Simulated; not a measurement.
# C2BNH8, PBE: a self-consistent calculation at fixed positions

Program: an electronic-structure code (development build), plane waves with its own PAW datasets. The system is an isolated atom, molecule or cluster in a periodic box.

## Input

Lengths are in Å, energies in eV and positions fractional. Keys for the starting density, mixing and convergence are left out.

```yaml
crystal:
  lattice:
    - [13.613091, 0.0, 0.0]
    - [0.0, 12.075044, 0.0]
    - [0.0, 0.0, 12.747154]
  atoms:
    - { symbol: C, position: [0.591833289, 0.446515912, 0.435331801] }
    - { symbol: C, position: [0.527677516, 0.532310254, 0.486633237] }
    - { symbol: B, position: [0.418207395, 0.488656493, 0.51570264] }
    - { symbol: "N", position: [0.56886696, 0.585444531, 0.580592937] }
    - { symbol: H, position: [0.607357197, 0.392559099, 0.499678864] }
    - { symbol: H, position: [0.547123328, 0.397426073, 0.371860929] }
    - { symbol: H, position: [0.651793378, 0.479674108, 0.396452905] }
    - { symbol: H, position: [0.512462236, 0.595868209, 0.425765306] }
    - { symbol: H, position: [0.412300904, 0.433194782, 0.590367413] }
    - { symbol: H, position: [0.348206622, 0.503056881, 0.464438039] }
    - { symbol: H, position: [0.581624869, 0.516662605, 0.628139071] }
    - { symbol: H, position: [0.638762611, 0.607440901, 0.549514915] }
kpoints:
  mp_grid: { grid: [1, 1, 1], shift: [0.0, 0.0, 0.0] }
magnetization:
  spin_polarized: false
scf:
  occupations: { method: fermi_dirac, width: 0.0108 }
  lower_state_search: "off"
hamiltonian:
  pseudopotentials: { kind: paw }
  xc: pbe
basis:
  ecutwfc: 420
```

## Result

- Free energy: -1168.7518 eV per cell, -97.3960 eV per atom (its zero depends on the PAW datasets)
- Energy extrapolated to zero smearing: -1168.7518 eV per cell
- Valence electrons: 24
- k-points at the start of the run: 1
- Spin: not polarised

Electrons near each atom are the smooth valence density's integral over a sphere (radii in Å: C 1.06, B 1.15, N 1.02, H 0.66). The spheres may overlap, only waves up to 11 Å⁻¹ are summed, and the values aren't ionic charges.

| Atom | Electrons |
|---|---|
| C 1 | 4.67 |
| C 2 | 4.70 |
| B 3 | 3.27 |
| N 4 | 5.37 |
| H 5 | 0.91 |
| H 6 | 0.78 |
| H 7 | 0.95 |
| H 8 | 0.87 |
| H 9 | 0.82 |
| H 10 | 0.81 |
| H 11 | 0.93 |
| H 12 | 0.89 |

Long-wave Fourier components of the smooth valence density, as its integral over the cell times exp(-iG·r), in electrons:

| h k l | d, Å | Re | Im |
|---|---|---|---|
| 1 0 0 | 13.613 | -20.2 | 5.04 |
| 0 0 1 | 12.747 | -21.2 | 0.44 |
| 0 1 0 | 12.075 | -21.3 | 1.43 |
| 1 0 1 | 9.305 | 18.2 | -4.74 |
| 1 0 -1 | 9.305 | 17.6 | -3.66 |
| 1 1 0 | 9.033 | 17.2 | -5.65 |
| 1 -1 0 | 9.033 | 18.6 | -2.72 |
| 0 1 1 | 8.766 | 16.9 | -1.55 |
| 0 1 -1 | 8.766 | 20.8 | -1.04 |
| 1 1 1 | 7.370 | -14.0 | 3.93 |
| 1 1 -1 | 7.370 | -16.6 | 5.64 |
| 1 -1 1 | 7.370 | -18.4 | 3.74 |
| 1 -1 -1 | 7.370 | -14.5 | 0.50 |
| 2 0 0 | 6.806 | 11.2 | -8.21 |

This state isn't known to be the ground state.
